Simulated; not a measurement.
# UMn2Si2, a composed functional: a self-consistent calculation at fixed positions

Program: an electronic-structure code (development build), plane waves with its own PAW datasets. The cell matches entry 1537731 of the Crystallography Open Database, at 1.016 times its volume per atom.

## Input

Lengths are in Å, energies in eV and positions fractional. Keys for the starting density, mixing and convergence are left out.

```yaml
crystal:
  lattice:
    - [-1.96521142, 1.96521142, 5.17689966]
    - [1.96521142, -1.96521142, 5.17689966]
    - [1.96521142, 1.96521142, -5.17689966]
  atoms:
    - { symbol: U, position: [0.0, 0.0, 0.0] }
    - { symbol: Mn, position: [0.75, 0.25, 0.5] }
    - { symbol: Mn, position: [0.25, 0.75, 0.5] }
    - { symbol: Si, position: [0.38, 0.38, 0.0] }
    - { symbol: Si, position: [0.62, 0.62, 0.0] }
kpoints:
  mp_grid: { grid: [5, 5, 6], shift: [0.5, 0.5, 0.0] }
magnetization:
  spin_polarized: false
scf:
  occupations: { method: fermi_dirac }
  lower_state_search: standard
hamiltonian:
  pseudopotentials: { kind: paw }
  xc: { exchange: r2scan, correlation: pbesol }
basis:
  ecutwfc: 500
```

## Result

- Free energy: -23213.4016 eV per cell, -4642.6803 eV per atom (its zero depends on the PAW datasets)
- Energy extrapolated to zero smearing: -23213.2294 eV per cell
- Valence electrons: 52
- k-points at the start of the run: 48
- Spin: not polarised

Electrons near each atom are the smooth valence density's integral over a sphere (radii in Å: U 1.40, Mn 1.40, Si 1.40). The spheres may overlap, only waves up to 11 Å⁻¹ are summed, and the values aren't ionic charges.

| Atom | Electrons |
|---|---|
| U 1 | 10.79 |
| Mn 2 | 14.83 |
| Mn 3 | 14.83 |
| Si 4 | 3.86 |
| Si 5 | 3.86 |

Long-wave Fourier components of the smooth valence density, as the integral over the cell of the density times exp(-iG·r), in electrons:

| h k l | d, Å | Re | Im |
|---|---|---|---|
| 1 1 -1 | 5.177 | -16.1 | 0.00 |
| 0 1 -1 | 3.675 | 4.69 | 0.00 |
| 0 1 0 | 3.675 | 4.69 | 0.00 |
| 1 0 0 | 3.675 | 4.69 | 0.00 |
| 1 0 -1 | 3.675 | 4.69 | 0.00 |
| 0 0 1 | 2.779 | -13.5 | 0.00 |
| 1 -1 0 | 2.779 | -13.5 | 0.00 |
| 1 2 -1 | 2.593 | 4.92 | 0.00 |
| 1 2 -2 | 2.593 | 4.92 | 0.00 |
| 2 1 -1 | 2.593 | 4.92 | 0.00 |
| 2 1 -2 | 2.593 | 4.92 | 0.00 |
| 2 2 -2 | 2.588 | 21.3 | 0.00 |
| 0 2 -1 | 2.449 | 21.5 | 0.00 |
| 1 1 0 | 2.449 | 21.5 | 0.00 |

This state isn't known to be the ground state. Spin polarisation was switched off, and a magnetic state may lie much lower.
